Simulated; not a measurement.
# BaPr2CoO5, PBE: a self-consistent calculation at fixed positions

Program: an electronic-structure code (development build), plane waves with its own PAW datasets. The cell is a known structure type with other elements put in, then strained and with its atoms displaced. It was generated, and needn't be a real material.

## Input

Lengths are in Å, energies in eV and positions fractional. Keys for the starting density, mixing and convergence are left out.

```yaml
crystal:
  lattice:
    - [0.06, 5.889014, 0.017675]
    - [3.759004, 0.038362, -0.073784]
    - [2.02382, 2.946179, -5.879182]
  atoms:
    - { symbol: Ba, position: [0.993067, 0.0092, 0.008311] }
    - { symbol: Pr, position: [0.71878, 0.208368, 0.595553] }
    - { symbol: Pr, position: [0.31492, 0.766604, 0.409928] }
    - { symbol: Co, position: [0.493456, 0.519778, 0.995151] }
    - { symbol: O, position: [0.476752, 0.983588, 0.02007] }
    - { symbol: O, position: [0.114425, 0.377223, 0.295663] }
    - { symbol: O, position: [0.59527, 0.356671, 0.288932] }
    - { symbol: O, position: [0.878213, 0.626956, 0.725683] }
    - { symbol: O, position: [0.414449, 0.634831, 0.706316] }
kpoints:
  mp_grid: { grid: [4, 5, 3], shift: [0.0, 0.0, 0.5] }
magnetization:
  spin_polarized: false
scf:
  occupations: { method: fermi_dirac, width: 0.028 }
  lower_state_search: "off"
hamiltonian:
  pseudopotentials: { kind: paw }
  xc: pbe
basis:
  ecutwfc: 420
```

## Result

- Free energy: -27790.8943 eV per cell, -3087.8771 eV per atom (its zero depends on the PAW datasets)
- Energy extrapolated to zero smearing: -27790.8511 eV per cell
- Valence electrons: 83
- k-points at the start of the run: 31
- Spin: not polarised

Electrons near each atom are the smooth valence density's integral over a sphere (radii in Å: Ba 1.40, Pr 1.40, Co 1.39, O 0.95). The spheres may overlap, only waves up to 11 Å⁻¹ are summed, and the values aren't ionic charges.

| Atom | Electrons |
|---|---|
| Ba 1 | 7.37 |
| Pr 2 | 10.56 |
| Pr 3 | 10.61 |
| Co 4 | 17.18 |
| O 5 | 5.77 |
| O 6 | 5.64 |
| O 7 | 5.65 |
| O 8 | 5.63 |
| O 9 | 5.65 |

Long-wave Fourier components of the smooth valence density, as its integral over the cell times exp(-iG·r), in electrons:

| h k l | d, Å | Re | Im |
|---|---|---|---|
| 0 0 1 | 5.848 | 6.12 | -0.21 |
| 1 0 0 | 5.273 | -20.8 | -0.06 |
| 1 0 1 | 5.245 | -20.1 | -0.34 |
| 0 1 1 | 3.618 | -9.60 | 1.17 |
| 0 1 0 | 3.536 | -14.9 | 2.06 |
| 1 0 -1 | 3.260 | -2.12 | -1.33 |
| 1 0 2 | 3.241 | -3.49 | -2.01 |
| 1 1 1 | 3.197 | 1.93 | -1.07 |
| 1 -1 0 | 3.138 | 0.73 | 4.38 |
| 2 0 1 | 2.944 | 13.0 | 0.34 |
| 0 0 2 | 2.924 | 8.55 | 0.02 |
| 1 1 2 | 2.841 | 18.5 | -2.36 |
| 1 -1 -1 | 2.808 | 18.2 | -1.38 |
| 1 1 0 | 2.770 | 19.3 | -2.48 |

This state isn't known to be the ground state.
